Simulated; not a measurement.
# Mn2Se4Cs4, r2SCAN: a self-consistent calculation at fixed positions

Program: an electronic-structure code (development build), plane waves with its own PAW datasets. The cell is a slab in vacuum. It was generated, and needn't be a real material.

## Input

Lengths are in Å, energies in eV and positions fractional. Keys for the starting density, mixing and convergence are left out.

```yaml
crystal:
  lattice:
    - [8.621181, 0.0, 0.0]
    - [-2.966149, -8.045324, 0.0]
    - [0.0, 0.0, 20.374811]
  atoms:
    - { symbol: Mn, position: [0.891318, 0.888199, 0.44149875], spin: 4.5 }
    - { symbol: Mn, position: [0.674474, 0.665636, 0.56113926], spin: -4.5 }
    - { symbol: Se, position: [0.012411, 0.201063, 0.42365284], spin: 0.0 }
    - { symbol: Se, position: [0.560693, 0.36342, 0.57670894], spin: 0.0 }
    - { symbol: Se, position: [0.981311, 0.78241, 0.54270519], spin: 0.0 }
    - { symbol: Se, position: [0.582671, 0.778872, 0.45772672], spin: 0.0 }
    - { symbol: Cs, position: [0.345591, 0.043508, 0.46249373], spin: 0.0 }
    - { symbol: Cs, position: [0.226297, 0.521241, 0.53789374], spin: 0.0 }
    - { symbol: Cs, position: [0.822885, 0.12182, 0.58281822], spin: 0.0 }
    - { symbol: Cs, position: [0.73461, 0.443295, 0.41718178], spin: 0.0 }
kpoints:
  mp_grid: { grid: [3, 3, 1], shift: [0.5, 0.5, 0.0] }
magnetization:
  spin_polarized: true
scf:
  occupations: { method: fermi_dirac }
hamiltonian:
  pseudopotentials: { kind: paw }
  xc: r2scan
efield:
  axis: 3
  dipole_correction: true
basis:
  ecutwfc: 500
```

## Result

- Free energy: -52473.6294 eV per cell, -5247.3629 eV per atom (its zero depends on the PAW datasets)
- Energy extrapolated to zero smearing: -52473.6293 eV per cell
- Valence electrons: 130
- k-points at the start of the run: 5
- Spin: collinear
- Total spin moment of the cell: about 0.0 μB

Electrons near each atom are the smooth valence density's integral over a sphere (radii in Å: Mn 1.40, Se 1.40, Cs 1.40). The spheres may overlap, only waves up to 11 Å⁻¹ are summed, and the values aren't ionic charges. The spin moments are the program's own, from other spheres that don't overlap.

| Atom | Electrons | Spin moment, μB |
|---|---|---|
| Mn 1 | 13.99 | 4.19 |
| Mn 2 | 14.00 | -4.16 |
| Se 3 | 15.00 | 0.01 |
| Se 4 | 15.04 | -0.01 |
| Se 5 | 15.12 | -0.01 |
| Se 6 | 15.10 | 0.01 |
| Cs 7 | 6.69 | 0.00 |
| Cs 8 | 6.69 | 0.00 |
| Cs 9 | 6.69 | 0.00 |
| Cs 10 | 6.69 | 0.00 |

Long-wave Fourier components of the smooth valence density, as its integral over the cell times exp(-iG·r), in electrons:

| h k l | d, Å | Re | Im |
|---|---|---|---|
| 0 0 1 | 20.375 | -119 | 0.31 |
| 0 0 2 | 10.187 | 87.9 | -0.48 |
| 1 0 0 | 8.089 | 6.90 | 35.7 |
| 0 1 0 | 8.045 | 2.22 | 15.9 |
| 1 0 1 | 7.518 | -8.69 | -40.9 |
| 1 0 -1 | 7.518 | -3.64 | -22.3 |
| 0 1 1 | 7.483 | -4.78 | -28.0 |
| 0 1 -1 | 7.483 | -0.55 | -6.87 |
| 1 -1 0 | 7.053 | 39.7 | -1.37 |
| 0 0 3 | 6.792 | -47.2 | 0.42 |
| 1 -1 1 | 6.665 | -25.2 | 0.94 |
| 1 -1 -1 | 6.665 | -48.0 | 1.51 |
| 1 0 2 | 6.335 | 8.39 | 36.3 |
| 1 0 -2 | 6.335 | 0.01 | 5.40 |

This state isn't known to be the ground state.
